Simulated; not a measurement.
# F6PCs2, PBE: a self-consistent calculation at fixed positions

Program: an electronic-structure code (development build), plane waves with its own PAW datasets. The cell is a known structure type with other elements put in, at an estimated volume. It was generated, and needn't be a real material.

## Input

Lengths are in Å, energies in eV and positions fractional. Keys for the starting density, mixing and convergence are left out.

```yaml
crystal:
  lattice:
    - [0.0, 4.553495, 4.553495]
    - [4.553495, 0.0, 4.553495]
    - [4.553495, 4.553495, 0.0]
  atoms:
    - { symbol: F, position: [0.808, 0.192, 0.192] }
    - { symbol: F, position: [0.192, 0.808, 0.192] }
    - { symbol: F, position: [0.192, 0.808, 0.808] }
    - { symbol: F, position: [0.808, 0.192, 0.808] }
    - { symbol: F, position: [0.192, 0.192, 0.808] }
    - { symbol: F, position: [0.808, 0.808, 0.192] }
    - { symbol: P, position: [0.0, 0.0, 0.0] }
    - { symbol: Cs, position: [0.25, 0.25, 0.25] }
    - { symbol: Cs, position: [0.75, 0.75, 0.75] }
kpoints:
  mp_grid: { grid: [4, 4, 4], shift: [0.0, 0.0, 0.0] }
magnetization:
  spin_polarized: false
scf:
  occupations: { method: cold, width: 0.126 }
  lower_state_search: "off"
hamiltonian:
  pseudopotentials: { kind: paw }
  xc: pbe
basis:
  ecutwfc: 420
```

## Result

- Free energy: -16952.9824 eV per cell, -1883.6647 eV per atom (its zero depends on the PAW datasets)
- Energy extrapolated to zero smearing: -16952.9762 eV per cell
- Valence electrons: 65
- k-points at the start of the run: 8
- Spin: not polarised

Electrons near each atom are the smooth valence density's integral over a sphere (radii in Å: F 0.96, P 1.39, Cs 1.40). The spheres may overlap, only waves up to 11 Å⁻¹ are summed, and the values aren't ionic charges.

| Atom | Electrons |
|---|---|
| F 1 | 6.75 |
| F 2 | 6.75 |
| F 3 | 6.75 |
| F 4 | 6.75 |
| F 5 | 6.75 |
| F 6 | 6.75 |
| P 7 | 7.61 |
| Cs 8 | 6.69 |
| Cs 9 | 6.69 |

Long-wave Fourier components of the smooth valence density, as its integral over the cell times exp(-iG·r), in electrons:

| h k l | d, Å | Re | Im |
|---|---|---|---|
| 0 0 1 | 5.258 | 17.1 | 0.00 |
| 0 1 0 | 5.258 | 17.1 | 0.00 |
| 1 0 0 | 5.258 | 17.1 | 0.00 |
| 1 1 1 | 5.258 | 17.1 | 0.00 |
| 0 1 1 | 4.553 | 8.07 | 0.00 |
| 1 0 1 | 4.553 | 8.07 | 0.00 |
| 1 1 0 | 4.553 | 8.07 | 0.00 |
| 1 2 1 | 3.220 | 2.98 | 0.00 |
| 2 1 1 | 3.220 | 2.98 | 0.00 |
| 0 1 -1 | 3.220 | 2.98 | 0.00 |
| 1 0 -1 | 3.220 | 2.98 | 0.00 |
| 1 1 2 | 3.220 | 2.98 | 0.00 |
| 1 -1 0 | 3.220 | 2.98 | 0.00 |
| 0 1 2 | 2.746 | -0.66 | 0.00 |

This state isn't known to be the ground state.
